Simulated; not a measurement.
# ReF10As2Co2, r2SCAN: a self-consistent calculation at fixed positions

Program: an electronic-structure code (development build), plane waves with its own PAW datasets. The cell is a stack of two films. It was generated, and needn't be a real material.

## Input

Lengths are in Å, energies in eV and positions fractional. Keys for the starting density, mixing and convergence are left out.

```yaml
crystal:
  lattice:
    - [5.377502, -0.047994, -0.13077]
    - [0.038759, -4.589747, 0.111007]
    - [-0.197718, -0.207831, 8.291609]
  atoms:
    - { symbol: Re, position: [0.758267, 0.885643, 0.366521] }
    - { symbol: F, position: [0.996489, 0.110616, 0.442721] }
    - { symbol: F, position: [0.540613, 0.111344, 0.450391] }
    - { symbol: F, position: [0.757796, 0.113743, 0.199503] }
    - { symbol: F, position: [0.759011, 0.671853, 0.534193] }
    - { symbol: F, position: [0.992646, 0.67809, 0.290889] }
    - { symbol: F, position: [0.53115, 0.67031, 0.283114] }
    - { symbol: As, position: [0.256453, 0.182307, 0.193964] }
    - { symbol: As, position: [0.765052, 0.586974, 0.005854] }
    - { symbol: Co, position: [0.270631, 0.285309, 0.771777] }
    - { symbol: Co, position: [0.765458, 0.803564, 0.772467] }
    - { symbol: F, position: [0.057269, 0.597997, 0.870021] }
    - { symbol: F, position: [0.972894, 0.094987, 0.672837] }
    - { symbol: F, position: [0.476893, 0.983601, 0.673302] }
    - { symbol: F, position: [0.561469, 0.477778, 0.869965] }
kpoints:
  mp_grid: { grid: [4, 4, 2], shift: [0.5, 0.5, 0.5] }
magnetization:
  spin_polarized: false
scf:
  occupations: { method: fermi_dirac, width: 0.024 }
  lower_state_search: "off"
hamiltonian:
  pseudopotentials: { kind: paw }
  xc: r2scan
basis:
  ecutwfc: 500
```

## Result

- Free energy: -38953.5369 eV per cell, -2596.9025 eV per atom (its zero depends on the PAW datasets)
- Energy extrapolated to zero smearing: -38953.5267 eV per cell
- Valence electrons: 149
- k-points at the start of the run: 16
- Spin: not polarised

Electrons near each atom are the smooth valence density's integral over a sphere (radii in Å: Re 1.40, F 0.96, As 1.40, Co 1.39). The spheres may overlap, only waves up to 11 Å⁻¹ are summed, and the values aren't ionic charges.

| Atom | Electrons |
|---|---|
| Re 1 | 17.53 |
| F 2 | 6.87 |
| F 3 | 6.89 |
| F 4 | 6.94 |
| F 5 | 7.01 |
| F 6 | 6.90 |
| F 7 | 6.90 |
| As 8 | 13.57 |
| As 9 | 15.08 |
| Co 10 | 16.43 |
| Co 11 | 17.29 |
| F 12 | 6.75 |
| F 13 | 6.74 |
| F 14 | 6.75 |
| F 15 | 6.92 |

Long-wave Fourier components of the smooth valence density, as its integral over the cell times exp(-iG·r), in electrons:

| h k l | d, Å | Re | Im |
|---|---|---|---|
| 0 0 1 | 8.277 | -3.17 | 7.50 |
| 1 0 0 | 5.372 | 1.95 | 28.1 |
| 1 0 -1 | 4.610 | -3.41 | -4.48 |
| 0 1 0 | 4.585 | 10.6 | 6.22 |
| 1 0 1 | 4.409 | 3.27 | -6.39 |
| 0 0 2 | 4.138 | -34.1 | 18.4 |
| 0 1 1 | 4.098 | -29.9 | -9.46 |
| 0 1 -1 | 3.929 | -27.8 | 8.22 |
| 1 1 0 | 3.521 | -46.3 | 6.63 |
| 1 -1 0 | 3.455 | 46.6 | -2.11 |
| 1 0 -2 | 3.359 | 12.7 | 16.8 |
| 1 -1 -1 | 3.269 | 2.62 | -28.7 |
| 1 1 1 | 3.247 | -6.18 | -20.0 |
| 1 1 -1 | 3.233 | 1.49 | 7.10 |

This state isn't known to be the ground state.
